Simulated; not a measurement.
# Pd2Ba2H2, r2SCAN with spin-orbit coupling: a self-consistent calculation at fixed positions

Program: an electronic-structure code (development build), plane waves with its own PAW datasets. The cell is a known structure type with other elements put in, at an estimated volume. It was generated, and needn't be a real material.

## Input

Lengths are in Å, energies in eV and positions fractional. Keys for the starting density, mixing and convergence are left out.

```yaml
crystal:
  lattice:
    - [4.173386, 0.0, 0.0]
    - [0.0, 4.173386, 0.0]
    - [0.0, 0.0, 6.874594]
  atoms:
    - { symbol: Pd, position: [0.25, 0.25, 0.6526] }
    - { symbol: Pd, position: [0.75, 0.75, 0.3474] }
    - { symbol: Ba, position: [0.25, 0.25, 0.2091] }
    - { symbol: Ba, position: [0.75, 0.75, 0.7909] }
    - { symbol: H, position: [0.75, 0.25, 0.0] }
    - { symbol: H, position: [0.25, 0.75, 0.0] }
kpoints:
  mp_grid: { grid: [4, 4, 3], shift: [0.5, 0.5, 0.5] }
magnetization:
  noncollinear: true
  spin_orbit: true
scf:
  occupations: { method: fermi_dirac, width: 0.0133 }
hamiltonian:
  pseudopotentials: { kind: paw_fr }
  xc: r2scan
basis:
  ecutwfc: 500
```

## Result

- Free energy: -25891.4682 eV per cell, -4315.2447 eV per atom (its zero depends on the PAW datasets)
- Energy extrapolated to zero smearing: -25891.4648 eV per cell
- Valence electrons: 58
- k-points at the start of the run: 6
- Spin: spinor wavefunctions, with every site's spin moment under 0.01 μB

Electrons near each atom are the smooth valence density's integral over a sphere (radii in Å: Pd 1.40, Ba 1.40, H 0.66). The spheres may overlap, only waves up to 11 Å⁻¹ are summed, and the values aren't ionic charges.

| Atom | Electrons |
|---|---|
| Pd 1 | 17.21 |
| Pd 2 | 17.21 |
| Ba 3 | 7.46 |
| Ba 4 | 7.46 |
| H 5 | 0.66 |
| H 6 | 0.66 |

Long-wave Fourier components of the smooth valence density, as its integral over the cell times exp(-iG·r), in electrons:

| h k l | d, Å | Re | Im |
|---|---|---|---|
| 0 0 1 | 6.875 | -13.0 | 0.00 |
| 0 1 1 | 3.567 | 12.9 | 0.00 |
| 0 1 -1 | 3.567 | -12.9 | 0.00 |
| 1 0 1 | 3.567 | 12.9 | 0.00 |
| 1 0 -1 | 3.567 | -12.9 | 0.00 |
| 0 0 2 | 3.437 | -14.4 | 0.00 |
| 1 1 0 | 2.951 | -28.2 | 0.00 |
| 1 -1 0 | 2.951 | 28.2 | 0.00 |
| 1 1 1 | 2.712 | 12.5 | 0.00 |
| 1 1 -1 | 2.712 | 12.5 | 0.00 |
| 1 -1 1 | 2.712 | -12.5 | 0.00 |
| 1 -1 -1 | 2.712 | -12.5 | 0.00 |
| 0 1 2 | 2.653 | -22.4 | 0.00 |
| 0 1 -2 | 2.653 | 22.4 | 0.00 |

This state isn't known to be the ground state.
